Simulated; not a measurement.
# F6PdK2, a composed functional: a self-consistent calculation at fixed positions

Program: an electronic-structure code (development build), plane waves with its own PAW datasets. The cell is a known structure type with other elements put in, at an estimated volume. It was generated, and needn't be a real material.

## Input

Lengths are in Å, energies in eV and positions fractional. Keys for the starting density, mixing and convergence are left out.

```yaml
crystal:
  lattice:
    - [5.70385566, 0.0, 0.0]
    - [-2.85192733, 4.93968742, 0.0]
    - [0.0, 0.0, 4.59477253]
  atoms:
    - { symbol: F, position: [0.15, 0.85, 0.25] }
    - { symbol: F, position: [0.15, 0.3, 0.25] }
    - { symbol: F, position: [0.7, 0.85, 0.25] }
    - { symbol: F, position: [0.85, 0.15, 0.75] }
    - { symbol: F, position: [0.3, 0.15, 0.75] }
    - { symbol: F, position: [0.85, 0.7, 0.75] }
    - { symbol: Pd, position: [0.0, 0.0, 0.0] }
    - { symbol: K, position: [0.3333, 0.6667, 0.74] }
    - { symbol: K, position: [0.6667, 0.3333, 0.26] }
kpoints:
  mp_grid: { grid: [4, 4, 4], shift: [0.0, 0.0, 0.0] }
magnetization:
  spin_polarized: false
scf:
  occupations: { method: cold, width: 0.0789 }
  lower_state_search: "off"
hamiltonian:
  pseudopotentials: { kind: paw }
  xc: { exchange: rpbe, correlation: lyp }
basis:
  ecutwfc: 420
```

## Result

- Free energy: -14934.6716 eV per cell, -1659.4080 eV per atom (its zero depends on the PAW datasets)
- Energy extrapolated to zero smearing: -14934.6716 eV per cell
- Valence electrons: 78
- k-points at the start of the run: 24
- Spin: not polarised

Electrons near each atom are the smooth valence density's integral over a sphere (radii in Å: F 0.96, Pd 1.40, K 1.40). The spheres may overlap, only waves up to 11 Å⁻¹ are summed, and the values aren't ionic charges.

| Atom | Electrons |
|---|---|
| F 1 | 6.73 |
| F 2 | 6.73 |
| F 3 | 6.73 |
| F 4 | 6.73 |
| F 5 | 6.73 |
| F 6 | 6.73 |
| Pd 7 | 18.57 |
| K 8 | 7.82 |
| K 9 | 7.82 |

Long-wave Fourier components of the smooth valence density, as its integral over the cell times exp(-iG·r), in electrons:

| h k l | d, Å | Re | Im |
|---|---|---|---|
| 1 0 0 | 4.940 | 19.0 | 0.00 |
| 0 1 0 | 4.940 | 19.0 | 0.00 |
| 1 -1 0 | 4.940 | 19.0 | 0.00 |
| 0 0 1 | 4.595 | 13.5 | 0.00 |
| 1 0 1 | 3.364 | 14.4 | 0.00 |
| 1 0 -1 | 3.364 | 10.7 | 0.00 |
| 0 1 1 | 3.364 | 10.7 | 0.00 |
| 0 1 -1 | 3.364 | 14.4 | 0.00 |
| 1 -1 1 | 3.364 | 10.7 | 0.00 |
| 1 -1 -1 | 3.364 | 14.4 | 0.00 |
| 1 1 0 | 2.852 | 10.8 | 0.00 |
| 2 -1 0 | 2.852 | 10.8 | 0.00 |
| 1 -2 0 | 2.852 | 10.8 | 0.00 |
| 2 0 0 | 2.470 | -8.40 | 0.00 |

This state isn't known to be the ground state.
